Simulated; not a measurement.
# LuS2Na, r2SCAN: a self-consistent calculation at fixed positions

Program: an electronic-structure code (development build), plane waves with its own PAW datasets. The cell matches entry 4030533 of the Crystallography Open Database, at 1.011 times its volume per atom.

## Input

Lengths are in Å, energies in eV and positions fractional. Keys for the starting density, mixing and convergence are left out.

```yaml
crystal:
  lattice:
    - [1.950508, 3.378378, 0.0]
    - [-1.950508, 3.378378, 0.0]
    - [0.0, -2.252249, 6.591776]
  atoms:
    - { symbol: Lu, position: [0.0, 0.0, 0.0] }
    - { symbol: S, position: [0.25716, 0.25716, 0.77148] }
    - { symbol: S, position: [0.74284, 0.74284, 0.22852] }
    - { symbol: Na, position: [0.5, 0.5, 0.5] }
kpoints:
  mp_grid: { grid: [5, 5, 3], shift: [0.0, 0.0, 0.5] }
magnetization:
  spin_polarized: false
scf:
  occupations: { method: fermi_dirac }
  lower_state_search: "off"
hamiltonian:
  pseudopotentials: { kind: paw }
  xc: r2scan
basis:
  ecutwfc: 500
```

## Result

- Free energy: -18052.3763 eV per cell, -4513.0941 eV per atom (its zero depends on the PAW datasets)
- Energy extrapolated to zero smearing: -18052.3763 eV per cell
- Valence electrons: 46
- k-points at the start of the run: 24
- Spin: not polarised

Electrons near each atom are the smooth valence density's integral over a sphere (radii in Å: Lu 1.40, S 1.32, Na 1.40). The spheres may overlap, only waves up to 11 Å⁻¹ are summed, and the values aren't ionic charges.

| Atom | Electrons |
|---|---|
| Lu 1 | 22.82 |
| S 2 | 5.45 |
| S 3 | 5.45 |
| Na 4 | 8.26 |

Long-wave Fourier components of the smooth valence density, as its integral over the cell times exp(-iG·r), in electrons:

| h k l | d, Å | Re | Im |
|---|---|---|---|
| 0 0 1 | 6.592 | 15.8 | 0.00 |
| 1 1 -1 | 3.330 | 10.9 | 0.00 |
| 0 1 0 | 3.330 | 10.9 | 0.00 |
| 1 0 0 | 3.330 | 10.9 | 0.00 |
| 0 0 2 | 3.296 | 18.9 | 0.00 |
| 1 1 0 | 3.197 | 18.6 | 0.00 |
| 0 1 -1 | 3.197 | 18.6 | 0.00 |
| 1 0 -1 | 3.197 | 18.6 | 0.00 |
| 0 1 1 | 2.789 | 27.5 | 0.00 |
| 1 0 1 | 2.789 | 27.5 | 0.00 |
| 1 1 -2 | 2.789 | 27.5 | 0.00 |
| 0 1 -2 | 2.569 | 8.43 | 0.00 |
| 1 1 1 | 2.569 | 8.43 | 0.00 |
| 1 0 -2 | 2.569 | 8.43 | 0.00 |

This state isn't known to be the ground state.
